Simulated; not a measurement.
# O2H2Ca, PBE: a self-consistent calculation at fixed positions

Program: an electronic-structure code (development build), plane waves with its own PAW datasets. The cell matches entry 1001769 of the Crystallography Open Database, at 0.978 times its volume per atom.

## Input

Lengths are in Å, energies in eV and positions fractional. Keys for the starting density, mixing and convergence are left out.

```yaml
crystal:
  lattice:
    - [3.5629, 0.0, 0.0]
    - [-1.78145, 3.085567, 0.0]
    - [0.0, 0.0, 4.875286]
  atoms:
    - { symbol: O, position: [0.3333, 0.6667, 0.7659] }
    - { symbol: O, position: [0.6667, 0.3333, 0.2341] }
    - { symbol: H, position: [0.3333, 0.6667, 0.5715] }
    - { symbol: H, position: [0.6667, 0.3333, 0.4285] }
    - { symbol: Ca, position: [0.0, 0.0, 0.0] }
kpoints:
  mp_grid: { grid: [6, 6, 4], shift: [0.0, 0.0, 0.0] }
magnetization:
  spin_polarized: false
scf:
  occupations: { method: fermi_dirac }
  lower_state_search: "off"
hamiltonian:
  pseudopotentials: { kind: paw }
  xc: pbe
basis:
  ecutwfc: 420
```

## Result

- Free energy: -2987.9165 eV per cell, -597.5833 eV per atom (its zero depends on the PAW datasets)
- Energy extrapolated to zero smearing: -2987.9165 eV per cell
- Valence electrons: 24
- k-points at the start of the run: 47
- Spin: not polarised

Electrons near each atom are the smooth valence density's integral over a sphere (radii in Å: O 0.95, H 0.66, Ca 1.40). The spheres may overlap, only waves up to 11 Å⁻¹ are summed, and the values aren't ionic charges.

| Atom | Electrons |
|---|---|
| O 1 | 5.88 |
| O 2 | 5.88 |
| H 3 | 1.11 |
| H 4 | 1.11 |
| Ca 5 | 8.62 |

Long-wave Fourier components of the smooth valence density, as its integral over the cell times exp(-iG·r), in electrons:

| h k l | d, Å | Re | Im |
|---|---|---|---|
| 0 0 1 | 4.875 | 7.47 | 0.00 |
| 0 1 0 | 3.086 | 0.61 | 0.00 |
| 1 0 0 | 3.086 | 0.61 | 0.00 |
| 1 -1 0 | 3.086 | 0.60 | 0.00 |
| 1 0 1 | 2.607 | 12.5 | 0.00 |
| 1 0 -1 | 2.607 | -2.46 | 0.00 |
| 0 1 1 | 2.607 | -2.46 | 0.00 |
| 0 1 -1 | 2.607 | 12.5 | 0.00 |
| 1 -1 1 | 2.607 | -2.45 | 0.00 |
| 1 -1 -1 | 2.607 | 12.5 | 0.00 |
| 0 0 2 | 2.438 | -2.56 | 0.00 |
| 0 1 2 | 1.913 | 5.46 | 0.00 |
| 0 1 -2 | 1.913 | 6.56 | 0.00 |
| 1 0 2 | 1.913 | 6.56 | 0.00 |

This state isn't known to be the ground state.
